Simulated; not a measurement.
# LaIn3Ir, PBE: a self-consistent calculation at fixed positions

Program: an electronic-structure code (development build), plane waves with its own PAW datasets. The cell is a known structure type with other elements put in, then strained and with its atoms displaced. It was generated, and needn't be a real material.

## Input

Lengths are in Å, energies in eV and positions fractional. Keys for the starting density, mixing and convergence are left out.

```yaml
crystal:
  lattice:
    - [0.042799, 4.68271, 0.014907]
    - [4.697372, 0.042799, -0.017259]
    - [2.389914, 2.345628, -5.431994]
  atoms:
    - { symbol: La, position: [0.017193, 0.047375, 0.976902] }
    - { symbol: In, position: [0.780063, 0.263188, 0.455493] }
    - { symbol: In, position: [0.233308, 0.724755, 0.489025] }
    - { symbol: Ir, position: [0.68356, 0.678546, 0.651845] }
    - { symbol: In, position: [0.359636, 0.429788, 0.19271] }
kpoints:
  mp_grid: { grid: [4, 4, 4], shift: [0.5, 0.5, 0.5] }
magnetization:
  spin_polarized: false
scf:
  occupations: { method: gaussian, width: 0.024 }
  lower_state_search: "off"
hamiltonian:
  pseudopotentials: { kind: paw }
  xc: pbe
basis:
  ecutwfc: 420
```

## Result

- Free energy: -34979.0897 eV per cell, -6995.8179 eV per atom (its zero depends on the PAW datasets)
- Energy extrapolated to zero smearing: -34979.0895 eV per cell
- Valence electrons: 67
- k-points at the start of the run: 32
- Spin: not polarised

Electrons near each atom are the smooth valence density's integral over a sphere (radii in Å: La 1.40, In 1.40, Ir 1.40). The spheres may overlap, only waves up to 11 Å⁻¹ are summed, and the values aren't ionic charges.

| Atom | Electrons |
|---|---|
| La 1 | 8.13 |
| In 2 | 11.80 |
| In 3 | 11.87 |
| Ir 4 | 16.14 |
| In 5 | 11.70 |

Long-wave Fourier components of the smooth valence density, as its integral over the cell times exp(-iG·r), in electrons:

| h k l | d, Å | Re | Im |
|---|---|---|---|
| 0 0 1 | 5.431 | -17.9 | -0.91 |
| 0 1 1 | 4.323 | -6.75 | -5.65 |
| 1 0 0 | 4.310 | -2.32 | 3.69 |
| 0 1 0 | 4.299 | -10.7 | 5.69 |
| 1 0 1 | 4.290 | -10.3 | -8.01 |
| 1 1 1 | 3.347 | 7.58 | -4.04 |
| 1 -1 0 | 3.286 | 6.39 | 5.30 |
| 0 1 2 | 2.878 | 17.3 | 8.25 |
| 1 0 -1 | 2.873 | 13.0 | -8.38 |
| 0 1 -1 | 2.857 | 16.4 | -10.8 |
| 1 0 2 | 2.855 | 11.9 | 8.38 |
| 1 1 2 | 2.850 | 15.5 | 6.17 |
| 1 1 0 | 2.848 | 12.8 | -1.64 |
| 1 -1 -1 | 2.824 | 10.9 | -3.72 |

This state isn't known to be the ground state.
